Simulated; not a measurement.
# Cu2V2O8, PBE +U: a self-consistent calculation at fixed positions

Program: an electronic-structure code (development build), plane waves with its own PAW datasets. The cell is a known structure type with other elements put in, at an estimated volume. It was generated, and needn't be a real material.

## Input

Lengths are in Å, energies in eV and positions fractional. Keys for the starting density, mixing and convergence are left out.

```yaml
crystal:
  lattice:
    - [0.0, 4.81654883, 0.0]
    - [4.81654883, 0.0, 0.0]
    - [2.40827492, 2.40827492, -5.21380503]
  atoms:
    - { symbol: Cu, position: [0.375, 0.125, 0.75] }
    - { symbol: Cu, position: [0.625, 0.875, 0.25] }
    - { symbol: V, position: [0.875, 0.625, 0.75] }
    - { symbol: V, position: [0.125, 0.375, 0.25] }
    - { symbol: O, position: [0.9405, 0.2624, 0.9284] }
    - { symbol: O, position: [0.7624, 0.1311, 0.4284] }
    - { symbol: O, position: [0.6311, 0.8092, 0.9284] }
    - { symbol: O, position: [0.3092, 0.4405, 0.4284] }
    - { symbol: O, position: [0.0595, 0.7376, 0.0716] }
    - { symbol: O, position: [0.2376, 0.8689, 0.5716] }
    - { symbol: O, position: [0.3689, 0.1908, 0.0716] }
    - { symbol: O, position: [0.6908, 0.5595, 0.5716] }
kpoints:
  mp_grid: { grid: [4, 4, 4], shift: [0.0, 0.0, 0.0] }
magnetization:
  spin_polarized: true
scf:
  occupations: { method: fermi_dirac }
hamiltonian:
  pseudopotentials: { kind: paw }
  xc: pbe
  hubbard:
    projectors: all-electron-ortho-atomic
    sites:
      - { species: Cu, l: d, u_eff: 4.38 }
      - { species: V, l: d, u_eff: 2.97 }
basis:
  ecutwfc: 420
```

## Result

- Free energy: -23600.2691 eV per cell, -1966.6891 eV per atom (its zero depends on the PAW datasets)
- Energy extrapolated to zero smearing: -23600.1699 eV per cell
- Valence electrons: 112
- k-points at the start of the run: 36 (the crystal's symmetry wasn't imposed)
- Spin: collinear
- Total spin moment of the cell: about -3.8 μB

Electrons near each atom are the smooth valence density's integral over a sphere (radii in Å: Cu 1.40, V 1.40, O 0.95). The spheres may overlap, only waves up to 11 Å⁻¹ are summed, and the values aren't ionic charges. The spin moments are the program's own, from other spheres that don't overlap.

| Atom | Electrons | Spin moment, μB |
|---|---|---|
| Cu 1 | 18.53 | -0.58 |
| Cu 2 | 18.53 | -0.58 |
| V 3 | 13.92 | 0.15 |
| V 4 | 13.92 | 0.15 |
| O 5 | 5.61 | -0.34 |
| O 6 | 5.61 | -0.34 |
| O 7 | 5.61 | -0.34 |
| O 8 | 5.61 | -0.34 |
| O 9 | 5.61 | -0.34 |
| O 10 | 5.61 | -0.34 |
| O 11 | 5.61 | -0.34 |
| O 12 | 5.61 | -0.34 |

Long-wave Fourier components of the smooth valence density, as its integral over the cell times exp(-iG·r), in electrons:

| h k l | d, Å | Re | Im |
|---|---|---|---|
| 0 1 1 | 4.373 | 9.38 | 0.00 |
| 1 0 1 | 4.373 | 9.38 | 0.00 |
| 0 1 0 | 4.373 | 9.38 | 0.00 |
| 1 0 0 | 4.373 | -9.38 | 0.00 |
| 1 1 2 | 2.851 | 42.7 | 0.00 |
| 1 -1 1 | 2.851 | 42.7 | 0.00 |
| 1 -1 -1 | 2.851 | -42.7 | 0.00 |
| 1 1 0 | 2.851 | -42.7 | 0.00 |
| 0 1 2 | 2.819 | -0.93 | 0.00 |
| 1 0 2 | 2.819 | 0.93 | 0.00 |
| 0 1 -1 | 2.819 | -0.93 | 0.00 |
| 1 0 -1 | 2.819 | -0.93 | 0.00 |
| 0 0 2 | 2.607 | -22.0 | 0.00 |
| 0 2 1 | 2.408 | 19.9 | 0.00 |

This state isn't known to be the ground state.
